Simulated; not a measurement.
# Pd3Pr, a composed functional: a self-consistent calculation at fixed positions

Program: an electronic-structure code (development build), plane waves with its own PAW datasets. The cell matches entry 1540759 of the Crystallography Open Database, at 0.967 times its volume per atom.

## Input

Lengths are in Å, energies in eV and positions fractional. Keys for the starting density, mixing and convergence are left out.

```yaml
crystal:
  lattice:
    - [4.09943508, 0.0, 0.0]
    - [0.0, 4.09943508, 0.0]
    - [0.0, 0.0, 4.09943508]
  atoms:
    - { symbol: Pd, position: [0.0, 0.5, 0.5] }
    - { symbol: Pd, position: [0.5, 0.0, 0.5] }
    - { symbol: Pd, position: [0.5, 0.5, 0.0] }
    - { symbol: Pr, position: [0.0, 0.0, 0.0] }
kpoints:
  mp_grid: { grid: [5, 5, 5], shift: [0.0, 0.0, 0.0] }
magnetization:
  spin_polarized: false
scf:
  occupations: { method: fermi_dirac }
  lower_state_search: "off"
hamiltonian:
  pseudopotentials: { kind: paw }
  xc: { exchange: slater, correlation: vwn5 }
basis:
  ecutwfc: 420
```

## Result

- Free energy: -27290.9335 eV per cell, -6822.7334 eV per atom (its zero depends on the PAW datasets)
- Energy extrapolated to zero smearing: -27290.7288 eV per cell
- Valence electrons: 67
- k-points at the start of the run: 10
- Spin: not polarised

Electrons near each atom are the smooth valence density's integral over a sphere (radii in Å: Pd 1.40, Pr 1.40). The spheres may overlap, only waves up to 11 Å⁻¹ are summed, and the values aren't ionic charges.

| Atom | Electrons |
|---|---|
| Pd 1 | 17.37 |
| Pd 2 | 17.37 |
| Pd 3 | 17.37 |
| Pr 4 | 10.64 |

Long-wave Fourier components of the smooth valence density, as its integral over the cell times exp(-iG·r), in electrons:

| h k l | d, Å | Re | Im |
|---|---|---|---|
| 0 0 1 | 4.099 | -6.15 | 0.00 |
| 0 1 0 | 4.099 | -6.15 | 0.00 |
| 1 0 0 | 4.099 | -6.15 | 0.00 |
| 0 1 1 | 2.899 | -6.01 | 0.00 |
| 0 1 -1 | 2.899 | -6.01 | 0.00 |
| 1 0 1 | 2.899 | -6.01 | 0.00 |
| 1 0 -1 | 2.899 | -6.01 | 0.00 |
| 1 1 0 | 2.899 | -6.01 | 0.00 |
| 1 -1 0 | 2.899 | -6.01 | 0.00 |
| 1 1 1 | 2.367 | 31.3 | 0.00 |
| 1 1 -1 | 2.367 | 31.3 | 0.00 |
| 1 -1 1 | 2.367 | 31.3 | 0.00 |
| 1 -1 -1 | 2.367 | 31.3 | 0.00 |
| 0 0 2 | 2.050 | 25.5 | 0.00 |

This state isn't known to be the ground state.
